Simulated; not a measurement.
# Ag5S4PCl2, PBE: a self-consistent calculation at fixed positions

Program: an electronic-structure code (development build), plane waves with its own PAW datasets. The cell is strained, with displaced atoms. It was generated, and needn't be a real material.

## Input

Lengths are in Å, energies in eV and positions fractional. Keys for the starting density, mixing and convergence are left out.

```yaml
crystal:
  lattice:
    - [-7.155943, 0.001831, 0.033307]
    - [-0.028204, -0.029455, 6.017141]
    - [-0.015476, 5.47596, 2.982459]
  atoms:
    - { symbol: Ag, position: [0.485265, 0.411132, 0.984806] }
    - { symbol: Ag, position: [0.769632, 0.688418, 0.380597] }
    - { symbol: Ag, position: [0.230004, 0.046179, 0.628811] }
    - { symbol: Ag, position: [0.239904, 0.681963, 0.392078] }
    - { symbol: Ag, position: [0.781502, 0.05663, 0.613576] }
    - { symbol: S, position: [0.002709, 0.393785, 0.703543] }
    - { symbol: S, position: [0.99403, 0.114979, 0.290394] }
    - { symbol: P, position: [0.997956, 0.457044, 0.998347] }
    - { symbol: S, position: [0.234618, 0.643836, 0.988774] }
    - { symbol: S, position: [0.772171, 0.663735, 0.002516] }
    - { symbol: Cl, position: [0.497538, 0.936806, 0.341841] }
    - { symbol: Cl, position: [0.500941, 0.268495, 0.666786] }
kpoints:
  mp_grid: { grid: [3, 4, 4], shift: [0.0, 0.5, 0.5] }
magnetization:
  spin_polarized: false
scf:
  occupations: { method: fermi_dirac }
  lower_state_search: "off"
hamiltonian:
  pseudopotentials: { kind: paw }
  xc: pbe
basis:
  ecutwfc: 420
```

## Result

- Free energy: -44478.0021 eV per cell, -3706.5002 eV per atom (its zero depends on the PAW datasets)
- Energy extrapolated to zero smearing: -44478.0021 eV per cell
- Valence electrons: 138
- k-points at the start of the run: 24
- Spin: not polarised

Electrons near each atom are the smooth valence density's integral over a sphere (radii in Å: Ag 1.40, S 1.32, P 1.39, Cl 1.28). The spheres may overlap, only waves up to 11 Å⁻¹ are summed, and the values aren't ionic charges.

| Atom | Electrons |
|---|---|
| Ag 1 | 18.13 |
| Ag 2 | 18.10 |
| Ag 3 | 18.10 |
| Ag 4 | 18.07 |
| Ag 5 | 18.12 |
| S 6 | 5.51 |
| S 7 | 5.60 |
| P 8 | 5.72 |
| S 9 | 5.70 |
| S 10 | 5.59 |
| Cl 11 | 6.35 |
| Cl 12 | 6.31 |

Long-wave Fourier components of the smooth valence density, as its integral over the cell times exp(-iG·r), in electrons:

| h k l | d, Å | Re | Im |
|---|---|---|---|
| 1 0 0 | 7.156 | -5.27 | -1.86 |
| 0 0 1 | 5.490 | -28.1 | 3.14 |
| 0 1 0 | 5.298 | 0.03 | 8.36 |
| 0 1 1 | 5.255 | -3.36 | 2.65 |
| 1 0 1 | 4.357 | -11.5 | -1.61 |
| 1 0 -1 | 4.355 | -16.6 | -1.36 |
| 1 1 0 | 4.274 | 8.92 | 8.86 |
| 1 1 1 | 4.253 | 3.90 | 12.2 |
| 1 -1 0 | 4.242 | 9.24 | -5.27 |
| 1 -1 -1 | 4.219 | 6.88 | -9.31 |
| 2 0 0 | 3.578 | -29.4 | 6.77 |
| 0 1 -1 | 3.141 | -53.6 | -28.1 |
| 0 1 2 | 3.114 | -52.2 | -26.7 |
| 0 2 1 | 3.008 | -2.23 | 51.5 |

This state isn't known to be the ground state.
